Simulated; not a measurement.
# Eu4Se8Ge2, PBE: a self-consistent calculation at fixed positions

Program: an electronic-structure code (development build), plane waves with its own PAW datasets. The cell matches entry 7222580 of the Crystallography Open Database, at 0.999 times its volume per atom.

## Input

Lengths are in Å, energies in eV and positions fractional. Keys for the starting density, mixing and convergence are left out.

```yaml
crystal:
  lattice:
    - [6.962182, 0.0, 0.0]
    - [0.0, 7.052854, 0.0]
    - [-2.611735, 0.0, 7.981182]
  atoms:
    - { symbol: Eu, position: [0.72384, 0.2231, 0.05514] }
    - { symbol: Eu, position: [0.27616, 0.7231, 0.94486] }
    - { symbol: Eu, position: [0.75544, 0.2138, 0.56422] }
    - { symbol: Eu, position: [0.24456, 0.7138, 0.43578] }
    - { symbol: Se, position: [0.0807, 0.2748, 0.382] }
    - { symbol: Se, position: [0.9193, 0.7748, 0.618] }
    - { symbol: Se, position: [0.0895, 0.2885, 0.9136] }
    - { symbol: Se, position: [0.9105, 0.7885, 0.0864] }
    - { symbol: Se, position: [0.5175, 0.491, 0.2636] }
    - { symbol: Se, position: [0.4825, 0.991, 0.7364] }
    - { symbol: Ge, position: [0.2725, 0.25, 0.1968] }
    - { symbol: Ge, position: [0.7275, 0.75, 0.8032] }
    - { symbol: Se, position: [0.4795, 0.9801, 0.2524] }
    - { symbol: Se, position: [0.5205, 0.4801, 0.7476] }
kpoints:
  mp_grid: { grid: [3, 3, 3], shift: [0.0, 0.0, 0.5] }
magnetization:
  spin_polarized: false
scf:
  occupations: { method: fermi_dirac }
  lower_state_search: "off"
hamiltonian:
  pseudopotentials: { kind: paw }
  xc: pbe
basis:
  ecutwfc: 420
```

## Result

- Free energy: -87398.0886 eV per cell, -6242.7206 eV per atom (its zero depends on the PAW datasets)
- Energy extrapolated to zero smearing: -87396.2551 eV per cell
- Valence electrons: 224
- k-points at the start of the run: 10
- Spin: not polarised

Electrons near each atom are the smooth valence density's integral over a sphere (radii in Å: Eu 1.40, Se 1.40, Ge 1.40). The spheres may overlap, only waves up to 11 Å⁻¹ are summed, and the values aren't ionic charges.

| Atom | Electrons |
|---|---|
| Eu 1 | 14.71 |
| Eu 2 | 14.71 |
| Eu 3 | 14.71 |
| Eu 4 | 14.71 |
| Se 5 | 15.08 |
| Se 6 | 15.08 |
| Se 7 | 15.04 |
| Se 8 | 15.04 |
| Se 9 | 15.09 |
| Se 10 | 15.09 |
| Ge 11 | 13.24 |
| Ge 12 | 13.24 |
| Se 13 | 15.09 |
| Se 14 | 15.09 |

Long-wave Fourier components of the smooth valence density, as its integral over the cell times exp(-iG·r), in electrons:

| h k l | d, Å | Re | Im |
|---|---|---|---|
| 0 0 1 | 7.981 | 9.79 | 0.00 |
| 1 0 0 | 6.617 | -15.1 | 0.00 |
| 1 0 -1 | 6.113 | 25.8 | 0.00 |
| 0 1 1 | 5.285 | -24.2 | 0.41 |
| 0 1 -1 | 5.285 | 24.2 | -0.41 |
| 1 1 0 | 4.826 | 1.07 | 9.35 |
| 1 -1 0 | 4.826 | -1.07 | 9.35 |
| 1 1 -1 | 4.619 | -8.08 | 0.56 |
| 1 -1 -1 | 4.619 | 8.08 | 0.56 |
| 1 0 1 | 4.458 | -25.5 | 0.00 |
| 1 0 -2 | 4.014 | 19.7 | 0.00 |
| 0 0 2 | 3.991 | -19.0 | 0.00 |
| 1 1 1 | 3.768 | -9.97 | 0.33 |
| 1 -1 1 | 3.768 | 9.97 | 0.33 |

This state isn't known to be the ground state.
